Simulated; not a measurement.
# NHo4, r2SCAN: a self-consistent calculation at fixed positions

Program: an electronic-structure code (development build), plane waves with its own PAW datasets. The system is an isolated atom, molecule or cluster in a periodic box.

## Input

Lengths are in Å, energies in eV and positions fractional. Keys for the starting density, mixing and convergence are left out.

```yaml
crystal:
  lattice:
    - [13.978786, 0.0, 0.0]
    - [0.0, 13.978786, 0.0]
    - [0.0, 0.0, 13.978786]
  atoms:
    - { symbol: "N", position: [0.5, 0.5, 0.5] }
    - { symbol: Ho, position: [0.673820603, 0.5, 0.5] }
    - { symbol: Ho, position: [0.5, 0.5, 0.673820603] }
    - { symbol: Ho, position: [0.5, 0.673820603, 0.5] }
    - { symbol: Ho, position: [0.326179397, 0.5, 0.5] }
kpoints:
  mp_grid: { grid: [1, 1, 1], shift: [0.0, 0.0, 0.0] }
magnetization:
  spin_polarized: false
scf:
  occupations: { method: fermi_dirac, width: 0.0765 }
hamiltonian:
  pseudopotentials: { kind: paw }
  xc: r2scan
basis:
  ecutwfc: 500
```

## Result

- Free energy: -45691.0935 eV per cell, -9138.2187 eV per atom (its zero depends on the PAW datasets)
- Energy extrapolated to zero smearing: -45690.4833 eV per cell
- Valence electrons: 89
- k-points at the start of the run: 1
- Spin: not polarised

Electrons near each atom are the smooth valence density's integral over a sphere (radii in Å: N 1.02, Ho 1.40). The spheres may overlap, only waves up to 11 Å⁻¹ are summed, and the values aren't ionic charges.

| Atom | Electrons |
|---|---|
| N 1 | 4.70 |
| Ho 2 | 18.86 |
| Ho 3 | 18.88 |
| Ho 4 | 18.88 |
| Ho 5 | 18.86 |

Long-wave Fourier components of the smooth valence density, as its integral over the cell times exp(-iG·r), in electrons:

| h k l | d, Å | Re | Im |
|---|---|---|---|
| 0 0 1 | 13.979 | -75.6 | 18.2 |
| 0 1 0 | 13.979 | -75.6 | 18.2 |
| 1 0 0 | 13.979 | -64.6 | 0.00 |
| 0 1 1 | 9.884 | 63.0 | -35.4 |
| 0 1 -1 | 9.884 | 63.0 | 0.00 |
| 1 0 1 | 9.884 | 52.4 | -17.6 |
| 1 0 -1 | 9.884 | 52.4 | 17.6 |
| 1 1 0 | 9.884 | 52.4 | -17.6 |
| 1 -1 0 | 9.884 | 52.4 | 17.6 |
| 1 1 1 | 8.071 | -40.8 | 34.2 |
| 1 1 -1 | 8.071 | -40.8 | 0.00 |
| 1 -1 1 | 8.071 | -40.8 | 0.00 |
| 1 -1 -1 | 8.071 | -40.8 | -34.2 |
| 0 0 2 | 6.989 | 50.5 | -15.7 |

This state isn't known to be the ground state.
